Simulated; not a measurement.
# NiHo, PBE: a self-consistent calculation at fixed positions

Program: an electronic-structure code (development build), plane waves with its own PAW datasets. The cell is a known structure type with other elements put in, at an estimated volume. It was generated, and needn't be a real material.

## Input

Lengths are in Å, energies in eV and positions fractional. Keys for the starting density, mixing and convergence are left out.

```yaml
crystal:
  lattice:
    - [3.393013, 0.0, 0.0]
    - [0.0, 3.393013, 0.0]
    - [0.0, 0.0, 3.393013]
  atoms:
    - { symbol: Ni, position: [0.0, 0.0, 0.0] }
    - { symbol: Ho, position: [0.5, 0.5, 0.5] }
kpoints:
  mp_grid: { grid: [5, 5, 5], shift: [0.0, 0.0, 0.0] }
magnetization:
  spin_polarized: false
scf:
  occupations: { method: fermi_dirac }
  lower_state_search: "off"
hamiltonian:
  pseudopotentials: { kind: paw }
  xc: pbe
basis:
  ecutwfc: 420
```

## Result

- Free energy: -17157.2285 eV per cell, -8578.6143 eV per atom (its zero depends on the PAW datasets)
- Energy extrapolated to zero smearing: -17156.8769 eV per cell
- Valence electrons: 39
- k-points at the start of the run: 10
- Spin: not polarised

Electrons near each atom are the smooth valence density's integral over a sphere (radii in Å: Ni 1.38, Ho 1.40). The spheres may overlap, only waves up to 11 Å⁻¹ are summed, and the values aren't ionic charges.

| Atom | Electrons |
|---|---|
| Ni 1 | 17.47 |
| Ho 2 | 18.97 |

Long-wave Fourier components of the smooth valence density, as the integral over the cell of the density times exp(-iG·r), in electrons:

| h k l | d, Å | Re | Im |
|---|---|---|---|
| 0 0 1 | 3.393 | -0.25 | 0.00 |
| 0 1 0 | 3.393 | -0.25 | 0.00 |
| 1 0 0 | 3.393 | -0.25 | 0.00 |
| 0 1 1 | 2.399 | 23.4 | 0.00 |
| 0 1 -1 | 2.399 | 23.4 | 0.00 |
| 1 0 1 | 2.399 | 23.4 | 0.00 |
| 1 0 -1 | 2.399 | 23.4 | 0.00 |
| 1 1 0 | 2.399 | 23.4 | 0.00 |
| 1 -1 0 | 2.399 | 23.4 | 0.00 |
| 1 1 1 | 1.959 | 1.04 | 0.00 |
| 1 1 -1 | 1.959 | 1.04 | 0.00 |
| 1 -1 1 | 1.959 | 1.04 | 0.00 |
| 1 -1 -1 | 1.959 | 1.04 | 0.00 |
| 0 0 2 | 1.696 | 16.5 | 0.00 |

This state isn't known to be the ground state. Spin polarisation was switched off, and a magnetic state may lie much lower.
